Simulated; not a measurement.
# Ir4Pb2Bi2, a composed functional: a self-consistent calculation at fixed positions

Program: an electronic-structure code (development build), plane waves with its own PAW datasets. The cell is a known structure type with other elements put in, then strained and with its atoms displaced. It was generated, and needn't be a real material.

## Input

Lengths are in Å, energies in eV and positions fractional. Keys for the starting density, mixing and convergence are left out.

```yaml
crystal:
  lattice:
    - [3.557271, 4.414172, 0.037688]
    - [3.620353, -4.466306, 0.060047]
    - [-1.82058, 0.026342, -5.271491]
  atoms:
    - { symbol: Ir, position: [0.95503, 0.960356, 0.443252] }
    - { symbol: Ir, position: [0.559546, 0.545875, 0.464751] }
    - { symbol: Ir, position: [0.193843, 0.704443, 0.13009] }
    - { symbol: Ir, position: [0.672034, 0.171941, 0.097352] }
    - { symbol: Pb, position: [0.091228, 0.103305, 0.98849] }
    - { symbol: Pb, position: [0.674211, 0.656404, 0.045991] }
    - { symbol: Bi, position: [0.497809, 0.064674, 0.573214] }
    - { symbol: Bi, position: [0.06865, 0.506939, 0.597602] }
kpoints:
  mp_grid: { grid: [4, 4, 4], shift: [0.5, 0.5, 0.0] }
magnetization:
  spin_polarized: false
scf:
  occupations: { method: fermi_dirac, width: 0.0418 }
  lower_state_search: "off"
hamiltonian:
  pseudopotentials: { kind: paw }
  xc: { exchange: { pbe: 0.81, rpbe: 0.19 }, correlation: lyp }
basis:
  ecutwfc: 420
```

## Result

- Free energy: -96245.8426 eV per cell, -12030.7303 eV per atom (its zero depends on the PAW datasets)
- Energy extrapolated to zero smearing: -96245.8212 eV per cell
- Valence electrons: 126
- k-points at the start of the run: 32
- Spin: not polarised

Electrons near each atom are the smooth valence density's integral over a sphere (radii in Å: Ir 1.40, Pb 1.40, Bi 1.40). The spheres may overlap, only waves up to 11 Å⁻¹ are summed, and the values aren't ionic charges.

| Atom | Electrons |
|---|---|
| Ir 1 | 16.09 |
| Ir 2 | 15.90 |
| Ir 3 | 15.98 |
| Ir 4 | 15.95 |
| Pb 5 | 12.16 |
| Pb 6 | 12.32 |
| Bi 7 | 12.91 |
| Bi 8 | 12.85 |

Long-wave Fourier components of the smooth valence density, as its integral over the cell times exp(-iG·r), in electrons:

| h k l | d, Å | Re | Im |
|---|---|---|---|
| 0 1 0 | 5.406 | 4.59 | 7.04 |
| 1 0 0 | 5.344 | 1.81 | 7.13 |
| 0 0 1 | 5.246 | -4.31 | -16.8 |
| 1 -1 0 | 4.440 | 0.34 | -2.26 |
| 0 1 -1 | 4.420 | -3.45 | -0.01 |
| 1 0 -1 | 4.368 | -1.75 | -1.39 |
| 1 1 -1 | 3.415 | 1.19 | 14.4 |
| 1 -1 1 | 3.397 | -9.03 | -1.59 |
| 1 -1 -1 | 3.381 | -6.50 | 2.22 |
| 1 1 0 | 3.376 | 16.2 | 6.87 |
| 0 1 1 | 3.335 | 11.9 | -3.69 |
| 1 0 1 | 3.328 | 7.61 | 0.78 |
| 0 2 -1 | 2.727 | -28.9 | -27.1 |
| 1 -2 0 | 2.723 | 0.17 | -11.1 |

This state isn't known to be the ground state.
